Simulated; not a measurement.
# Ge4Rh8, LDA +U: a self-consistent calculation at fixed positions

Program: an electronic-structure code (development build), plane waves with its own PAW datasets. The cell is strained, with displaced atoms. It was generated, and needn't be a real material.

## Input

Lengths are in Å, energies in eV and positions fractional. Keys for the starting density, mixing and convergence are left out.

```yaml
crystal:
  lattice:
    - [7.573377, -0.182227, 0.053358]
    - [-0.130953, 5.435351, 0.017499]
    - [0.028194, 0.012867, 4.05333]
  atoms:
    - { symbol: Ge, position: [0.585361, 0.727131, 0.205021] }
    - { symbol: Ge, position: [0.406177, 0.305832, 0.727141] }
    - { symbol: Ge, position: [0.091061, 0.739638, 0.724425] }
    - { symbol: Ge, position: [0.903928, 0.213756, 0.23462] }
    - { symbol: Rh, position: [0.217348, 0.998166, 0.233472] }
    - { symbol: Rh, position: [0.79077, 0.979248, 0.770307] }
    - { symbol: Rh, position: [0.727468, 0.433971, 0.747079] }
    - { symbol: Rh, position: [0.304925, 0.498132, 0.202856] }
    - { symbol: Rh, position: [0.590612, 0.174231, 0.205964] }
    - { symbol: Rh, position: [0.427335, 0.856139, 0.719294] }
    - { symbol: Rh, position: [0.073354, 0.378335, 0.782417] }
    - { symbol: Rh, position: [0.906464, 0.6356, 0.306577] }
kpoints:
  mp_grid: { grid: [3, 4, 5], shift: [0.0, 0.0, 0.5] }
magnetization:
  spin_polarized: false
scf:
  occupations: { method: fermi_dirac, width: 0.0127 }
  lower_state_search: "off"
hamiltonian:
  pseudopotentials: { kind: paw }
  xc: lda
  hubbard:
    projectors: all-electron-ortho-atomic
    sites: [{ species: Rh, l: d, u_eff: 3.96 }]
basis:
  ecutwfc: 420
```

## Result

- Free energy: -67073.1038 eV per cell, -5589.4253 eV per atom (its zero depends on the PAW datasets)
- Energy extrapolated to zero smearing: -67073.1018 eV per cell
- Valence electrons: 192
- k-points at the start of the run: 31
- Spin: not polarised

Electrons near each atom are the smooth valence density's integral over a sphere (radii in Å: Ge 1.40, Rh 1.40). The spheres may overlap, only waves up to 11 Å⁻¹ are summed, and the values aren't ionic charges.

| Atom | Electrons |
|---|---|
| Ge 1 | 13.33 |
| Ge 2 | 13.41 |
| Ge 3 | 14.10 |
| Ge 4 | 13.56 |
| Rh 5 | 16.33 |
| Rh 6 | 16.56 |
| Rh 7 | 16.66 |
| Rh 8 | 16.61 |
| Rh 9 | 16.71 |
| Rh 10 | 16.57 |
| Rh 11 | 17.07 |
| Rh 12 | 16.77 |

Eigenvalues of the Hubbard occupation matrices (for one spin):

- Rh 5 4d: 0.82 0.84 0.86 0.87 0.87
- Rh 6 4d: 0.79 0.83 0.86 0.88 0.89
- Rh 7 4d: 0.72 0.81 0.85 0.90 0.93
- Rh 8 4d: 0.83 0.84 0.85 0.86 0.89
- Rh 9 4d: 0.78 0.83 0.85 0.88 0.90
- Rh 10 4d: 0.81 0.82 0.84 0.88 0.90
- Rh 11 4d: 0.83 0.84 0.86 0.88 0.89
- Rh 12 4d: 0.82 0.83 0.86 0.88 0.89

Long-wave Fourier components of the smooth valence density, as its integral over the cell times exp(-iG·r), in electrons:

| h k l | d, Å | Re | Im |
|---|---|---|---|
| 1 0 0 | 7.566 | -0.89 | 3.61 |
| 0 1 0 | 5.431 | -7.30 | -3.72 |
| 1 -1 0 | 4.516 | -16.4 | 0.88 |
| 1 1 0 | 4.314 | -4.47 | 4.08 |
| 0 0 1 | 4.053 | 6.59 | 1.58 |
| 2 0 0 | 3.783 | -1.30 | 6.54 |
| 1 0 1 | 3.594 | -5.33 | 3.17 |
| 1 0 -1 | 3.552 | -3.55 | -3.40 |
| 0 1 1 | 3.259 | 0.52 | -11.1 |
| 0 1 -1 | 3.237 | 1.32 | -3.58 |
| 2 -1 0 | 3.177 | -7.67 | -6.76 |
| 2 1 0 | 3.036 | -0.63 | 2.53 |
| 1 -1 1 | 3.021 | 1.34 | 4.13 |
| 1 -1 -1 | 3.012 | 2.87 | 19.5 |

This state isn't known to be the ground state.
